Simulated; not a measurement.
# Zn2S4, a composed functional: a self-consistent calculation at fixed positions

Program: an electronic-structure code (development build), plane waves with its own PAW datasets. The cell is a known structure type with other elements put in, at an estimated volume. It was generated, and needn't be a real material.

## Input

Lengths are in Å, energies in eV and positions fractional. Keys for the starting density, mixing and convergence are left out.

```yaml
crystal:
  lattice:
    - [5.450992, 0.0, 0.0]
    - [0.0, 5.450992, 0.0]
    - [0.0, 0.0, 3.630828]
  atoms:
    - { symbol: Zn, position: [0.0, 0.0, 0.0] }
    - { symbol: Zn, position: [0.5, 0.5, 0.5] }
    - { symbol: S, position: [0.3024, 0.3024, 0.0] }
    - { symbol: S, position: [0.1976, 0.8024, 0.5] }
    - { symbol: S, position: [0.6976, 0.6976, 0.0] }
    - { symbol: S, position: [0.8024, 0.1976, 0.5] }
kpoints:
  mp_grid: { grid: [4, 4, 5], shift: [0.0, 0.0, 0.0] }
magnetization:
  spin_polarized: false
scf:
  occupations: { method: fermi_dirac }
  lower_state_search: "off"
hamiltonian:
  pseudopotentials: { kind: paw }
  xc: { exchange: { pbe: 0.42, slater: 0.58 }, correlation: vwn5 }
basis:
  ecutwfc: 420
```

## Result

- Free energy: -10142.3770 eV per cell, -1690.3962 eV per atom (its zero depends on the PAW datasets)
- Energy extrapolated to zero smearing: -10142.2887 eV per cell
- Valence electrons: 48
- k-points at the start of the run: 18
- Spin: not polarised

Electrons near each atom are the smooth valence density's integral over a sphere (radii in Å: Zn 1.40, S 1.32). The spheres may overlap, only waves up to 11 Å⁻¹ are summed, and the values aren't ionic charges.

| Atom | Electrons |
|---|---|
| Zn 1 | 11.75 |
| Zn 2 | 11.75 |
| S 3 | 5.21 |
| S 4 | 5.21 |
| S 5 | 5.21 |
| S 6 | 5.21 |

Long-wave Fourier components of the smooth valence density, as its integral over the cell times exp(-iG·r), in electrons:

| h k l | d, Å | Re | Im |
|---|---|---|---|
| 1 1 0 | 3.854 | 20.2 | 0.00 |
| 1 -1 0 | 3.854 | 20.2 | 0.00 |
| 0 1 1 | 3.022 | 13.5 | 0.00 |
| 0 1 -1 | 3.022 | 13.5 | 0.00 |
| 1 0 1 | 3.022 | 13.5 | 0.00 |
| 1 0 -1 | 3.022 | 13.5 | 0.00 |
| 0 2 0 | 2.725 | 9.18 | 0.00 |
| 2 0 0 | 2.725 | 9.18 | 0.00 |
| 1 1 1 | 2.643 | -7.19 | 0.00 |
| 1 1 -1 | 2.643 | -7.19 | 0.00 |
| 1 -1 1 | 2.643 | 7.19 | 0.00 |
| 1 -1 -1 | 2.643 | 7.19 | 0.00 |
| 1 2 0 | 2.438 | 3.87 | 0.00 |
| 1 -2 0 | 2.438 | -3.87 | 0.00 |

This state isn't known to be the ground state.
